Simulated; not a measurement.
# Cu2O4Ga2, r2SCAN: a self-consistent calculation at fixed positions

Program: an electronic-structure code (development build), plane waves with its own PAW datasets. The cell matches entry 1531589 of the Crystallography Open Database, at 1.035 times its volume per atom.

## Input

Lengths are in Å, energies in eV and positions fractional. Keys for the starting density, mixing and convergence are left out.

```yaml
crystal:
  lattice:
    - [3.04602052, 0.0, 0.0]
    - [-1.52301026, 2.63792863, 0.0]
    - [0.0, 0.0, 11.5739675]
  atoms:
    - { symbol: Cu, position: [0.3333, 0.6667, 0.25] }
    - { symbol: Cu, position: [0.6666, 0.3333, 0.75] }
    - { symbol: O, position: [0.3333, 0.6667, 0.0882] }
    - { symbol: O, position: [0.6666, 0.3333, 0.5882] }
    - { symbol: O, position: [0.3333, 0.6667, 0.4118] }
    - { symbol: O, position: [0.6667, 0.3334, 0.9118] }
    - { symbol: Ga, position: [0.0, 0.0, 0.0] }
    - { symbol: Ga, position: [0.0, 0.0, 0.5] }
kpoints:
  mp_grid: { grid: [7, 7, 2], shift: [0.0, 0.0, 0.5] }
magnetization:
  spin_polarized: true
scf:
  occupations: { method: gaussian, width: 0.1617 }
hamiltonian:
  pseudopotentials: { kind: paw }
  xc: r2scan
basis:
  ecutwfc: 500
```

## Result

- Free energy: -23118.8272 eV per cell, -2889.8534 eV per atom (its zero depends on the PAW datasets)
- Energy extrapolated to zero smearing: -23118.8272 eV per cell
- Valence electrons: 88
- k-points at the start of the run: 49
- Spin: collinear, with every site's spin moment under 0.01 μB

Electrons near each atom are the smooth valence density's integral over a sphere (radii in Å: Cu 1.40, O 0.95, Ga 1.40). The spheres may overlap, only waves up to 11 Å⁻¹ are summed, and the values aren't ionic charges.

| Atom | Electrons |
|---|---|
| Cu 1 | 18.80 |
| Cu 2 | 18.80 |
| O 3 | 5.77 |
| O 4 | 5.77 |
| O 5 | 5.77 |
| O 6 | 5.77 |
| Ga 7 | 12.60 |
| Ga 8 | 12.59 |

Long-wave Fourier components of the smooth valence density, as the integral over the cell of the density times exp(-iG·r), in electrons:

| h k l | d, Å | Re | Im |
|---|---|---|---|
| 0 0 2 | 5.787 | -2.19 | 0.00 |
| 0 0 4 | 2.893 | 35.8 | 0.00 |
| 1 0 0 | 2.638 | -5.10 | -0.01 |
| 1 -1 0 | 2.638 | -5.10 | -0.01 |
| 0 1 0 | 2.638 | -5.09 | 0.00 |
| 1 0 1 | 2.572 | -30.6 | -0.01 |
| 1 0 -1 | 2.572 | 30.6 | 0.01 |
| 1 -1 1 | 2.572 | 30.6 | 0.01 |
| 1 -1 -1 | 2.572 | -30.6 | -0.01 |
| 0 1 1 | 2.572 | 30.6 | 0.00 |
| 0 1 -1 | 2.572 | -30.6 | 0.00 |
| 1 0 2 | 2.400 | 25.4 | 0.01 |
| 1 0 -2 | 2.400 | 25.4 | 0.00 |
| 1 -1 2 | 2.400 | 25.4 | 0.00 |

This state isn't known to be the ground state.
